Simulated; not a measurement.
# Rh4Si4, PBE: a self-consistent calculation at fixed positions

Program: an electronic-structure code (development build), plane waves with its own PAW datasets. The cell is a slab in vacuum. It was generated, and needn't be a real material.

## Input

Lengths are in Å, energies in eV and positions fractional. Keys for the starting density, mixing and convergence are left out.

```yaml
crystal:
  lattice:
    - [4.681734, 0.0, 0.0]
    - [-0.014453, 4.566475, 0.0]
    - [0.0, 0.0, 12.617045]
  atoms:
    - { symbol: Rh, position: [0.333178, 0.879749, 0.153686] }
    - { symbol: Rh, position: [0.616007, 0.365833, 0.270997] }
    - { symbol: Rh, position: [0.853416, 0.097919, 0.071168] }
    - { symbol: Rh, position: [0.108591, 0.596484, 0.356085] }
    - { symbol: Si, position: [0.630522, 0.855756, 0.334468] }
    - { symbol: Si, position: [0.420556, 0.330963, 0.078699] }
    - { symbol: Si, position: [0.12991, 0.163991, 0.278043] }
    - { symbol: Si, position: [0.897304, 0.67168, 0.160321] }
kpoints:
  mp_grid: { grid: [4, 4, 1], shift: [0.5, 0.0, 0.0] }
magnetization:
  spin_polarized: false
scf:
  occupations: { method: fermi_dirac }
  lower_state_search: "off"
hamiltonian:
  pseudopotentials: { kind: paw }
  xc: pbe
basis:
  ecutwfc: 420
```

## Result

- Free energy: -28155.1765 eV per cell, -3519.3971 eV per atom (its zero depends on the PAW datasets)
- Energy extrapolated to zero smearing: -28155.0882 eV per cell
- Valence electrons: 84
- k-points at the start of the run: 8
- Spin: not polarised

Electrons near each atom are the smooth valence density's integral over a sphere (radii in Å: Rh 1.40, Si 1.40). The spheres may overlap, only waves up to 11 Å⁻¹ are summed, and the values aren't ionic charges.

| Atom | Electrons |
|---|---|
| Rh 1 | 16.71 |
| Rh 2 | 16.61 |
| Rh 3 | 16.37 |
| Rh 4 | 16.34 |
| Si 5 | 3.44 |
| Si 6 | 3.50 |
| Si 7 | 3.90 |
| Si 8 | 3.87 |

Long-wave Fourier components of the smooth valence density, as its integral over the cell times exp(-iG·r), in electrons:

| h k l | d, Å | Re | Im |
|---|---|---|---|
| 0 0 1 | 12.617 | 14.6 | -61.8 |
| 0 0 2 | 6.309 | -18.0 | -8.90 |
| 1 0 0 | 4.682 | 1.68 | -0.19 |
| 0 1 0 | 4.566 | 1.20 | -1.10 |
| 1 0 1 | 4.389 | -4.22 | 9.31 |
| 1 0 -1 | 4.389 | 0.46 | 3.35 |
| 0 1 1 | 4.294 | 21.8 | -2.31 |
| 0 1 -1 | 4.294 | 20.6 | -10.1 |
| 0 0 3 | 4.206 | 8.55 | -9.97 |
| 1 0 2 | 3.760 | 14.3 | 9.92 |
| 1 0 -2 | 3.760 | 8.90 | -2.71 |
| 0 1 2 | 3.699 | 9.55 | -26.9 |
| 0 1 -2 | 3.699 | 14.8 | 25.0 |
| 1 -1 0 | 3.274 | -19.3 | -3.06 |

This state isn't known to be the ground state.
